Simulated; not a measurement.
# N4W4, r2SCAN: a self-consistent calculation at fixed positions

Program: an electronic-structure code (development build), plane waves with its own PAW datasets. The cell is strained, with displaced atoms. It was generated, and needn't be a real material.

## Input

Lengths are in Å, energies in eV and positions fractional. Keys for the starting density, mixing and convergence are left out.

```yaml
crystal:
  lattice:
    - [4.099018, 0.003274, 0.003147]
    - [0.003274, 4.106633, -0.006997]
    - [0.003147, -0.006997, 4.106032]
  atoms:
    - { symbol: "N", position: [0.477374, 0.990335, 0.019259] }
    - { symbol: "N", position: [0.023636, 0.006692, 0.489866] }
    - { symbol: "N", position: [0.02731, 0.50208, 0.989426] }
    - { symbol: "N", position: [0.46265, 0.487546, 0.514389] }
    - { symbol: W, position: [0.937928, 0.973934, 0.017622] }
    - { symbol: W, position: [0.986064, 0.508595, 0.520974] }
    - { symbol: W, position: [0.494296, 0.467677, 0.957072] }
    - { symbol: W, position: [0.510216, 0.939558, 0.463665] }
kpoints:
  mp_grid: { grid: [5, 5, 5], shift: [0.0, 0.5, 0.5] }
magnetization:
  spin_polarized: false
scf:
  occupations: { method: cold, width: 0.0761 }
  lower_state_search: "off"
hamiltonian:
  pseudopotentials: { kind: paw }
  xc: r2scan
basis:
  ecutwfc: 500
```

## Result

- Free energy: -43122.3860 eV per cell, -5390.2982 eV per atom (its zero depends on the PAW datasets)
- Energy extrapolated to zero smearing: -43122.3859 eV per cell
- Valence electrons: 76
- k-points at the start of the run: 63
- Spin: not polarised

Electrons near each atom are the smooth valence density's integral over a sphere (radii in Å: N 1.02, W 1.40). The spheres may overlap, only waves up to 11 Å⁻¹ are summed, and the values aren't ionic charges.

| Atom | Electrons |
|---|---|
| N 1 | 5.66 |
| N 2 | 5.49 |
| N 3 | 5.56 |
| N 4 | 5.69 |
| W 5 | 13.82 |
| W 6 | 13.79 |
| W 7 | 13.97 |
| W 8 | 14.01 |

Long-wave Fourier components of the smooth valence density, as the integral over the cell of the density times exp(-iG·r), in electrons:

| h k l | d, Å | Re | Im |
|---|---|---|---|
| 0 1 0 | 4.107 | -0.62 | 3.65 |
| 0 0 1 | 4.106 | -0.08 | 0.48 |
| 1 0 0 | 4.099 | -0.73 | 2.15 |
| 0 1 -1 | 2.909 | -0.28 | 3.76 |
| 1 1 0 | 2.903 | -1.09 | 3.38 |
| 1 0 1 | 2.903 | -0.10 | 1.67 |
| 1 -1 0 | 2.899 | 0.54 | 2.93 |
| 1 0 -1 | 2.899 | -0.93 | 1.60 |
| 0 1 1 | 2.899 | 1.98 | -8.93 |
| 1 1 -1 | 2.372 | 10.0 | 4.00 |
| 1 -1 1 | 2.372 | 10.6 | 0.36 |
| 1 1 1 | 2.369 | 8.81 | 7.19 |
| 1 -1 -1 | 2.364 | 8.55 | -2.55 |
| 0 2 0 | 2.053 | 23.8 | 5.78 |

This state isn't known to be the ground state.
